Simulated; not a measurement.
# OsO6Ba6, r2SCAN: a self-consistent calculation at fixed positions

Program: an electronic-structure code (development build), plane waves with its own PAW datasets. The system is an isolated atom, molecule or cluster in a periodic box.

## Input

Lengths are in Å, energies in eV and positions fractional. Keys for the starting density, mixing and convergence are left out.

```yaml
crystal:
  lattice:
    - [15.162478, 0.0, 0.0]
    - [0.0, 14.509826, 0.0]
    - [0.0, 0.0, 15.884943]
  atoms:
    - { symbol: Os, position: [0.478088357, 0.506945902, 0.499845508] }
    - { symbol: O, position: [0.542373429, 0.534344709, 0.402610301] }
    - { symbol: O, position: [0.373243667, 0.499749832, 0.439866428] }
    - { symbol: O, position: [0.495876156, 0.378686595, 0.482520052] }
    - { symbol: O, position: [0.581777442, 0.510245507, 0.56431604] }
    - { symbol: O, position: [0.41730394, 0.476735551, 0.599900746] }
    - { symbol: O, position: [0.460695813, 0.629985865, 0.51952102] }
    - { symbol: Ba, position: [0.542114618, 0.346096686, 0.653253678] }
    - { symbol: Ba, position: [0.503286297, 0.615916271, 0.693515536] }
    - { symbol: Ba, position: [0.321087902, 0.335530425, 0.5185237] }
    - { symbol: Ba, position: [0.678912098, 0.406412054, 0.442951091] }
    - { symbol: Ba, position: [0.452498087, 0.395106774, 0.306484464] }
    - { symbol: Ba, position: [0.413554181, 0.664469575, 0.348252653] }
kpoints:
  mp_grid: { grid: [1, 1, 1], shift: [0.0, 0.0, 0.0] }
magnetization:
  spin_polarized: false
scf:
  occupations: { method: fermi_dirac }
  lower_state_search: "off"
hamiltonian:
  pseudopotentials: { kind: paw }
  xc: r2scan
basis:
  ecutwfc: 500
```

## Result

- Free energy: -50594.6931 eV per cell, -3891.8995 eV per atom (its zero depends on the PAW datasets)
- Energy extrapolated to zero smearing: -50594.4183 eV per cell
- Valence electrons: 112
- k-points at the start of the run: 1
- Spin: not polarised

Electrons near each atom are the smooth valence density's integral over a sphere (radii in Å: Os 1.40, O 0.95, Ba 1.40). The spheres may overlap, only waves up to 11 Å⁻¹ are summed, and the values aren't ionic charges.

| Atom | Electrons |
|---|---|
| Os 1 | 16.43 |
| O 2 | 5.71 |
| O 3 | 5.72 |
| O 4 | 5.73 |
| O 5 | 5.72 |
| O 6 | 5.71 |
| O 7 | 5.72 |
| Ba 8 | 7.31 |
| Ba 9 | 7.28 |
| Ba 10 | 7.29 |
| Ba 11 | 7.28 |
| Ba 12 | 7.30 |
| Ba 13 | 7.28 |

Long-wave Fourier components of the smooth valence density, as its integral over the cell times exp(-iG·r), in electrons:

| h k l | d, Å | Re | Im |
|---|---|---|---|
| 0 0 1 | 15.885 | -84.1 | -1.90 |
| 1 0 0 | 15.162 | -91.4 | -11.4 |
| 0 1 0 | 14.510 | -84.9 | -10.9 |
| 1 0 1 | 10.968 | 62.9 | 8.15 |
| 1 0 -1 | 10.968 | 71.9 | 9.23 |
| 0 1 1 | 10.713 | 66.6 | 12.0 |
| 0 1 -1 | 10.713 | 64.8 | 8.52 |
| 1 1 0 | 10.483 | 72.5 | 10.2 |
| 1 -1 0 | 10.483 | 68.9 | 2.49 |
| 1 1 1 | 8.750 | -52.5 | -10.7 |
| 1 1 -1 | 8.750 | -56.2 | -6.10 |
| 1 -1 1 | 8.750 | -51.0 | 1.48 |
| 1 -1 -1 | 8.750 | -56.4 | -3.52 |
| 0 0 2 | 7.942 | 34.5 | 2.96 |

This state isn't known to be the ground state.
